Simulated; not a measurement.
# Bi, RPBE with spin-orbit coupling: a self-consistent calculation at fixed positions

Program: an electronic-structure code (development build), plane waves with its own PAW datasets. The cell is a known structure type with other elements put in, then strained and with its atoms displaced. It was generated, and needn't be a real material.

## Input

Lengths are in Å, energies in eV and positions fractional. Keys for the starting density, mixing and convergence are left out.

```yaml
crystal:
  lattice:
    - [1.848714, 1.115845, 2.418395]
    - [-1.92303, 1.153406, 2.459151]
    - [-0.004629, -2.140901, 2.381393]
  atoms:
    - { symbol: Bi, position: [0.985071, 0.038766, 0.929316] }
kpoints:
  mp_grid: { grid: [6, 6, 6], shift: [0.0, 0.5, 0.0] }
magnetization:
  noncollinear: true
  spin_orbit: true
scf:
  occupations: { method: cold, width: 0.0276 }
hamiltonian:
  pseudopotentials: { kind: paw_fr }
  xc: rpbe
basis:
  ecutwfc: 420
```

## Result

- Free energy: -12453.6571 eV per cell, -12453.6571 eV per atom (its zero depends on the PAW datasets)
- Energy extrapolated to zero smearing: -12453.6570 eV per cell
- Valence electrons: 15
- k-points at the start of the run: 108
- Spin: spinor wavefunctions, with every site's spin moment under 0.01 μB

Electrons near each atom are the smooth valence density's integral over a sphere (radii in Å: Bi 1.40). The spheres may overlap, only waves up to 11 Å⁻¹ are summed, and the values aren't ionic charges.

| Atom | Electrons |
|---|---|
| Bi 1 | 12.86 |

Long-wave Fourier components of the smooth valence density, as its integral over the cell times exp(-iG·r), in electrons:

| h k l | d, Å | Re | Im |
|---|---|---|---|
| 0 1 0 | 3.042 | 7.77 | -1.93 |
| 1 0 0 | 2.958 | 7.74 | 0.73 |
| 0 0 1 | 2.946 | 6.98 | 3.32 |
| 1 1 0 | 2.474 | 6.14 | -0.93 |
| 1 1 1 | 2.418 | 5.76 | 1.74 |
| 0 1 1 | 2.418 | 5.89 | 1.20 |
| 1 0 1 | 2.396 | 5.09 | 3.04 |
| 0 1 -1 | 1.905 | 3.07 | -2.53 |
| 1 -1 0 | 1.885 | 3.68 | 1.29 |
| 1 0 -1 | 1.873 | 3.61 | -1.32 |
| 1 2 1 | 1.614 | 2.70 | 0.14 |
| 1 1 -1 | 1.609 | 2.20 | -1.49 |
| 1 -1 1 | 1.594 | 1.84 | 1.83 |
| 2 1 1 | 1.582 | 2.37 | 0.97 |

This state isn't known to be the ground state.
